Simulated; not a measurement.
# F2S2Ce2, a composed functional: a self-consistent calculation at fixed positions

Program: an electronic-structure code (development build), plane waves with its own PAW datasets. The cell is a known structure type with other elements put in, at an estimated volume. It was generated, and needn't be a real material.

## Input

Lengths are in Å, energies in eV and positions fractional. Keys for the starting density, mixing and convergence are left out.

```yaml
crystal:
  lattice:
    - [3.874789, 0.0, 0.0]
    - [0.0, 3.874789, 0.0]
    - [0.0, 0.0, 7.04746]
  atoms:
    - { symbol: F, position: [0.75, 0.25, 0.0], spin: 0.0 }
    - { symbol: F, position: [0.25, 0.75, 0.0], spin: 0.0 }
    - { symbol: S, position: [0.25, 0.25, 0.6449], spin: 0.0 }
    - { symbol: S, position: [0.75, 0.75, 0.3551], spin: 0.0 }
    - { symbol: Ce, position: [0.25, 0.25, 0.22864], spin: 1.0 }
    - { symbol: Ce, position: [0.75, 0.75, 0.77136], spin: 1.0 }
kpoints:
  mp_grid: { grid: [5, 5, 3], shift: [0, 0, 0] }
magnetization:
  spin_polarized: true
scf:
  occupations: { method: fermi_dirac }
hamiltonian:
  pseudopotentials: { kind: paw }
  xc:
    exchange: pbe
    correlation: pbe
    exx: [{ coeff: 0.367, omega: 0.903 }, { coeff: 0.102 }]
basis:
  ecutwfc: 420
```

## Result

- Free energy: -16594.8890 eV per cell, -2765.8148 eV per atom (its zero depends on the PAW datasets)
- Energy extrapolated to zero smearing: -16594.8890 eV per cell
- Valence electrons: 50
- k-points at the start of the run: 12
- Spin: collinear
- Total spin moment of the cell: about 2.0 μB

Electrons near each atom are the smooth valence density's integral over a sphere (radii in Å: F 0.96, S 1.32, Ce 1.40). The spheres may overlap, only waves up to 11 Å⁻¹ are summed, and the values aren't ionic charges. The spin moments are the program's own, from other spheres that don't overlap.

| Atom | Electrons | Spin moment, μB |
|---|---|---|
| F 1 | 6.78 | 0.00 |
| F 2 | 6.78 | 0.00 |
| S 3 | 5.49 | -0.01 |
| S 4 | 5.49 | -0.01 |
| Ce 5 | 9.24 | 0.95 |
| Ce 6 | 9.24 | 0.95 |

Long-wave Fourier components of the smooth valence density, as its integral over the cell times exp(-iG·r), in electrons:

| h k l | d, Å | Re | Im |
|---|---|---|---|
| 0 0 1 | 7.048 | 9.53 | 0.00 |
| 0 0 2 | 3.524 | -1.12 | 0.00 |
| 0 1 1 | 3.395 | -5.71 | 0.00 |
| 0 1 -1 | 3.395 | 5.71 | 0.00 |
| 1 0 1 | 3.395 | -5.71 | 0.00 |
| 1 0 -1 | 3.395 | 5.71 | 0.00 |
| 1 1 0 | 2.740 | -1.84 | 0.00 |
| 1 -1 0 | 2.740 | 1.84 | 0.00 |
| 0 1 2 | 2.607 | -5.77 | 0.00 |
| 0 1 -2 | 2.607 | 5.77 | 0.00 |
| 1 0 2 | 2.607 | -5.77 | 0.00 |
| 1 0 -2 | 2.607 | 5.77 | 0.00 |
| 1 1 1 | 2.554 | 11.4 | 0.00 |
| 1 1 -1 | 2.554 | 11.4 | 0.00 |

This state isn't known to be the ground state. An open f shell has many self-consistent states, and a run often ends in a higher one.
